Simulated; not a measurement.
# O4Na4Cu4, PBEsol: a self-consistent calculation at fixed positions

Program: an electronic-structure code (development build), plane waves with its own PAW datasets. The cell is strained, with displaced atoms. It was generated, and needn't be a real material.

## Input

Lengths are in Å, energies in eV and positions fractional. Keys for the starting density, mixing and convergence are left out.

```yaml
crystal:
  lattice:
    - [-0.100154, -0.059695, 4.543398]
    - [4.717457, -4.425567, 2.233282]
    - [4.670743, 4.278699, -2.42348]
  atoms:
    - { symbol: O, position: [0.999585, 0.289198, 0.289231] }
    - { symbol: O, position: [0.291336, 0.706581, 0.2909] }
    - { symbol: O, position: [0.004369, 0.706917, 0.706201] }
    - { symbol: O, position: [0.714322, 0.292931, 0.704929] }
    - { symbol: Na, position: [0.170475, 0.322439, 0.671319] }
    - { symbol: Na, position: [0.498175, 0.323372, 0.323866] }
    - { symbol: Na, position: [0.830318, 0.673751, 0.321856] }
    - { symbol: Na, position: [0.498604, 0.670663, 0.675282] }
    - { symbol: Cu, position: [0.160467, 0.999534, 0.296698] }
    - { symbol: Cu, position: [0.146186, 0.700919, 0.001014] }
    - { symbol: Cu, position: [0.84734, 0.009879, 0.702384] }
    - { symbol: Cu, position: [0.852618, 0.298249, 0.998615] }
kpoints:
  mp_grid: { grid: [5, 3, 3], shift: [0.0, 0.0, 0.0] }
magnetization:
  spin_polarized: false
scf:
  occupations: { method: fermi_dirac, width: 0.0493 }
  lower_state_search: "off"
hamiltonian:
  pseudopotentials: { kind: paw }
  xc: pbesol
basis:
  ecutwfc: 420
```

## Result

- Free energy: -34503.0246 eV per cell, -2875.2521 eV per atom (its zero depends on the PAW datasets)
- Energy extrapolated to zero smearing: -34503.0246 eV per cell
- Valence electrons: 136
- k-points at the start of the run: 23
- Spin: not polarised

Electrons near each atom are the smooth valence density's integral over a sphere (radii in Å: O 0.95, Na 1.40, Cu 1.40). The spheres may overlap, only waves up to 11 Å⁻¹ are summed, and the values aren't ionic charges.

| Atom | Electrons |
|---|---|
| O 1 | 5.66 |
| O 2 | 5.65 |
| O 3 | 5.62 |
| O 4 | 5.67 |
| Na 5 | 8.44 |
| Na 6 | 8.46 |
| Na 7 | 8.44 |
| Na 8 | 8.47 |
| Cu 9 | 18.86 |
| Cu 10 | 19.07 |
| Cu 11 | 18.85 |
| Cu 12 | 19.09 |

Long-wave Fourier components of the smooth valence density, as the integral over the cell of the density times exp(-iG·r), in electrons:

| h k l | d, Å | Re | Im |
|---|---|---|---|
| 0 1 0 | 6.463 | 3.78 | -1.33 |
| 0 0 1 | 6.250 | 4.22 | -0.24 |
| 0 1 1 | 4.689 | -10.8 | 0.42 |
| 0 1 -1 | 4.319 | -13.1 | 0.74 |
| 1 0 -1 | 4.156 | 40.1 | -0.37 |
| 1 1 -1 | 4.064 | 37.1 | -1.55 |
| 1 1 0 | 4.019 | 37.4 | -1.01 |
| 1 0 0 | 3.974 | 37.5 | -0.62 |
| 0 2 0 | 3.231 | -26.9 | -2.63 |
| 0 0 2 | 3.125 | -26.7 | -0.90 |
| 1 -1 -1 | 3.114 | -4.02 | 0.11 |
| 1 0 -2 | 3.106 | -5.84 | 1.08 |
| 1 2 0 | 3.037 | -7.41 | -1.30 |
| 1 1 -2 | 3.010 | -6.69 | 1.96 |

This state isn't known to be the ground state.
